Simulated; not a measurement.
# NaBeH3, a composed functional: a self-consistent calculation at fixed positions

Program: an electronic-structure code (development build), plane waves with its own PAW datasets. The cell matches entry 4343940 of the Crystallography Open Database, at 1.028 times its volume per atom.

## Input

Lengths are in Å, energies in eV and positions fractional. Keys for the starting density, mixing and convergence are left out.

```yaml
crystal:
  lattice:
    - [3.296227, 0.0, 0.0]
    - [0.0, 3.296227, 0.0]
    - [0.0, 0.0, 3.296227]
  atoms:
    - { symbol: Na, position: [0.5, 0.5, 0.5] }
    - { symbol: Be, position: [0.0, 0.0, 0.0] }
    - { symbol: H, position: [0.0, 0.0, 0.5] }
    - { symbol: H, position: [0.5, 0.0, 0.0] }
    - { symbol: H, position: [0.0, 0.5, 0.0] }
kpoints:
  mp_grid: { grid: [6, 6, 6], shift: [0.5, 0.5, 0.5] }
magnetization:
  spin_polarized: false
scf:
  occupations: { method: fermi_dirac }
  lower_state_search: "off"
hamiltonian:
  pseudopotentials: { kind: paw }
  xc: { exchange: { pbe: 0.25, rpw86: 0.75 }, correlation: lyp }
basis:
  ecutwfc: 420
```

## Result

- Free energy: -1636.6616 eV per cell, -327.3323 eV per atom (its zero depends on the PAW datasets)
- Energy extrapolated to zero smearing: -1636.6616 eV per cell
- Valence electrons: 14
- k-points at the start of the run: 10
- Spin: not polarised

Electrons near each atom are the smooth valence density's integral over a sphere (radii in Å: Na 1.40, Be 1.31, H 0.66). The spheres may overlap, only waves up to 11 Å⁻¹ are summed, and the values aren't ionic charges.

| Atom | Electrons |
|---|---|
| Na 1 | 8.43 |
| Be 2 | 2.15 |
| H 3 | 0.74 |
| H 4 | 0.74 |
| H 5 | 0.74 |

Long-wave Fourier components of the smooth valence density, as its integral over the cell times exp(-iG·r), in electrons:

| h k l | d, Å | Re | Im |
|---|---|---|---|
| 0 0 1 | 3.296 | -5.41 | 0.00 |
| 0 1 0 | 3.296 | -5.41 | 0.00 |
| 1 0 0 | 3.296 | -5.41 | 0.00 |
| 0 1 1 | 2.331 | 5.44 | 0.00 |
| 0 1 -1 | 2.331 | 5.44 | 0.00 |
| 1 0 1 | 2.331 | 5.44 | 0.00 |
| 1 0 -1 | 2.331 | 5.44 | 0.00 |
| 1 1 0 | 2.331 | 5.44 | 0.00 |
| 1 -1 0 | 2.331 | 5.44 | 0.00 |
| 1 1 1 | 1.903 | -6.56 | 0.00 |
| 1 1 -1 | 1.903 | -6.56 | 0.00 |
| 1 -1 1 | 1.903 | -6.56 | 0.00 |
| 1 -1 -1 | 1.903 | -6.56 | 0.00 |
| 0 0 2 | 1.648 | 5.56 | 0.00 |

This state isn't known to be the ground state.
